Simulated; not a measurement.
# K2F6RhNa, a composed functional: a self-consistent calculation at fixed positions

Program: an electronic-structure code (development build), plane waves with its own PAW datasets. The cell is a slab in vacuum. It was generated, and needn't be a real material.

## Input

Lengths are in Å, energies in eV and positions fractional. Keys for the starting density, mixing and convergence are left out.

```yaml
crystal:
  lattice:
    - [5.922597, 0.0, 0.0]
    - [3.196831, -5.065513, 0.0]
    - [0.0, 0.0, 13.363786]
  atoms:
    - { symbol: K, position: [0.405494, 0.359084, 0.144733] }
    - { symbol: K, position: [0.067378, 0.038548, 0.312134] }
    - { symbol: F, position: [0.519643, 0.539166, 0.319037] }
    - { symbol: F, position: [0.371737, 0.889271, 0.145468] }
    - { symbol: F, position: [0.819294, 0.878971, 0.146711] }
    - { symbol: F, position: [0.044418, 0.574438, 0.328538] }
    - { symbol: F, position: [0.888769, 0.360775, 0.134527] }
    - { symbol: F, position: [0.545017, 0.033999, 0.330264] }
    - { symbol: Rh, position: [0.055834, 0.074126, 0.036585] }
    - { symbol: Na, position: [0.72505, 0.684217, 0.230094] }
kpoints:
  mp_grid: { grid: [4, 4, 1], shift: [0.5, 0.0, 0.0] }
magnetization:
  spin_polarized: false
scf:
  occupations: { method: cold, width: 0.2232 }
  lower_state_search: "off"
hamiltonian:
  pseudopotentials: { kind: paw }
  xc: { exchange: r2scan, correlation: pbesol }
basis:
  ecutwfc: 500
```

## Result

- Free energy: -15870.2193 eV per cell, -1587.0219 eV per atom (its zero depends on the PAW datasets)
- Energy extrapolated to zero smearing: -15870.2459 eV per cell
- Valence electrons: 86
- k-points at the start of the run: 8
- Spin: not polarised

Electrons near each atom are the smooth valence density's integral over a sphere (radii in Å: K 1.40, F 0.96, Rh 1.40, Na 1.40). The spheres may overlap, only waves up to 11 Å⁻¹ are summed, and the values aren't ionic charges.

| Atom | Electrons |
|---|---|
| K 1 | 7.81 |
| K 2 | 7.81 |
| F 3 | 6.59 |
| F 4 | 6.67 |
| F 5 | 6.68 |
| F 6 | 6.56 |
| F 7 | 6.72 |
| F 8 | 6.55 |
| Rh 9 | 15.78 |
| Na 10 | 9.04 |

Long-wave Fourier components of the smooth valence density, as its integral over the cell times exp(-iG·r), in electrons:

| h k l | d, Å | Re | Im |
|---|---|---|---|
| 0 0 1 | 13.364 | 22.3 | -62.3 |
| 0 0 2 | 6.682 | -18.0 | -14.1 |
| 1 1 0 | 5.215 | 2.06 | -13.4 |
| 0 1 0 | 5.066 | 11.6 | 0.79 |
| 1 0 0 | 5.009 | 9.14 | 2.53 |
| 1 1 1 | 4.859 | 2.09 | -7.20 |
| 1 1 -1 | 4.859 | 13.0 | -16.1 |
| 0 1 1 | 4.737 | 17.9 | -8.89 |
| 0 1 -1 | 4.737 | 6.03 | -5.29 |
| 1 0 1 | 4.690 | 17.4 | -1.24 |
| 1 0 -1 | 4.690 | 5.83 | -2.18 |
| 0 0 3 | 4.455 | 9.29 | -7.66 |
| 1 1 2 | 4.111 | 5.33 | -6.23 |
| 1 1 -2 | 4.111 | 19.5 | -3.88 |

This state isn't known to be the ground state.
